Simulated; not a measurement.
# Sc8Hg8, PBE: a self-consistent calculation at fixed positions

Program: an electronic-structure code (development build), plane waves with its own PAW datasets. The cell is disordered. It was generated, and needn't be a real material.

## Input

Lengths are in Å, energies in eV and positions fractional. Keys for the starting density, mixing and convergence are left out.

```yaml
crystal:
  lattice:
    - [5.590479, 5.173197, -0.100235]
    - [-1.915637, 6.408592, -0.636948]
    - [1.36628, -0.260203, 7.531969]
  atoms:
    - { symbol: Sc, position: [0.44983, 0.883062, 0.429819] }
    - { symbol: Sc, position: [0.664047, 0.488772, 0.591895] }
    - { symbol: Sc, position: [0.392859, 0.953896, 0.836321] }
    - { symbol: Sc, position: [0.072626, 0.10634, 0.162315] }
    - { symbol: Sc, position: [0.356547, 0.369216, 0.453478] }
    - { symbol: Sc, position: [0.934347, 0.700311, 0.633124] }
    - { symbol: Sc, position: [0.990011, 0.428952, 0.916334] }
    - { symbol: Sc, position: [0.433506, 0.546196, 0.974684] }
    - { symbol: Hg, position: [0.613421, 0.143452, 0.697183] }
    - { symbol: Hg, position: [0.856567, 0.592675, 0.290162] }
    - { symbol: Hg, position: [0.969284, 0.099105, 0.652771] }
    - { symbol: Hg, position: [0.649785, 0.838907, 0.089232] }
    - { symbol: Hg, position: [0.660956, 0.37045, 0.225859] }
    - { symbol: Hg, position: [0.819097, 0.042572, 0.944037] }
    - { symbol: Hg, position: [0.771789, 0.016097, 0.36008] }
    - { symbol: Hg, position: [0.143653, 0.779603, 0.359756] }
kpoints:
  mp_grid: { grid: [3, 3, 3], shift: [0.0, 0.5, 0.5] }
magnetization:
  spin_polarized: false
scf:
  occupations: { method: fermi_dirac }
  lower_state_search: "off"
hamiltonian:
  pseudopotentials: { kind: paw }
  xc: pbe
basis:
  ecutwfc: 420
```

## Result

- Free energy: -127586.0706 eV per cell, -7974.1294 eV per atom (its zero depends on the PAW datasets)
- Energy extrapolated to zero smearing: -127585.7857 eV per cell
- Valence electrons: 248
- k-points at the start of the run: 14
- Spin: not polarised

Electrons near each atom are the smooth valence density's integral over a sphere (radii in Å: Sc 1.40, Hg 1.40). The spheres may overlap, only waves up to 11 Å⁻¹ are summed, and the values aren't ionic charges.

| Atom | Electrons |
|---|---|
| Sc 1 | 9.66 |
| Sc 2 | 9.75 |
| Sc 3 | 9.59 |
| Sc 4 | 9.63 |
| Sc 5 | 9.58 |
| Sc 6 | 9.74 |
| Sc 7 | 9.55 |
| Sc 8 | 9.46 |
| Hg 9 | 19.12 |
| Hg 10 | 19.10 |
| Hg 11 | 19.00 |
| Hg 12 | 18.96 |
| Hg 13 | 19.12 |
| Hg 14 | 19.08 |
| Hg 15 | 19.18 |
| Hg 16 | 18.99 |

Long-wave Fourier components of the smooth valence density, as its integral over the cell times exp(-iG·r), in electrons:

| h k l | d, Å | Re | Im |
|---|---|---|---|
| 0 0 1 | 7.394 | -13.6 | -23.0 |
| 1 0 0 | 6.710 | 6.89 | 67.3 |
| 1 1 0 | 6.010 | 23.7 | 19.6 |
| 0 1 0 | 5.852 | 32.6 | 1.86 |
| 1 0 1 | 5.535 | 2.61 | 6.85 |
| 0 1 -1 | 5.255 | -24.9 | -22.4 |
| 1 1 -1 | 4.847 | -6.92 | -16.1 |
| 1 0 -1 | 4.547 | -17.1 | 11.8 |
| 1 1 1 | 4.500 | -16.8 | -13.3 |
| 0 1 1 | 4.125 | 27.6 | 16.1 |
| 2 1 0 | 3.764 | -11.9 | -7.15 |
| 0 0 2 | 3.697 | -14.1 | 9.11 |
| 1 -1 1 | 3.669 | -9.90 | 25.5 |
| 1 -1 0 | 3.648 | -6.50 | 6.64 |

This state isn't known to be the ground state.
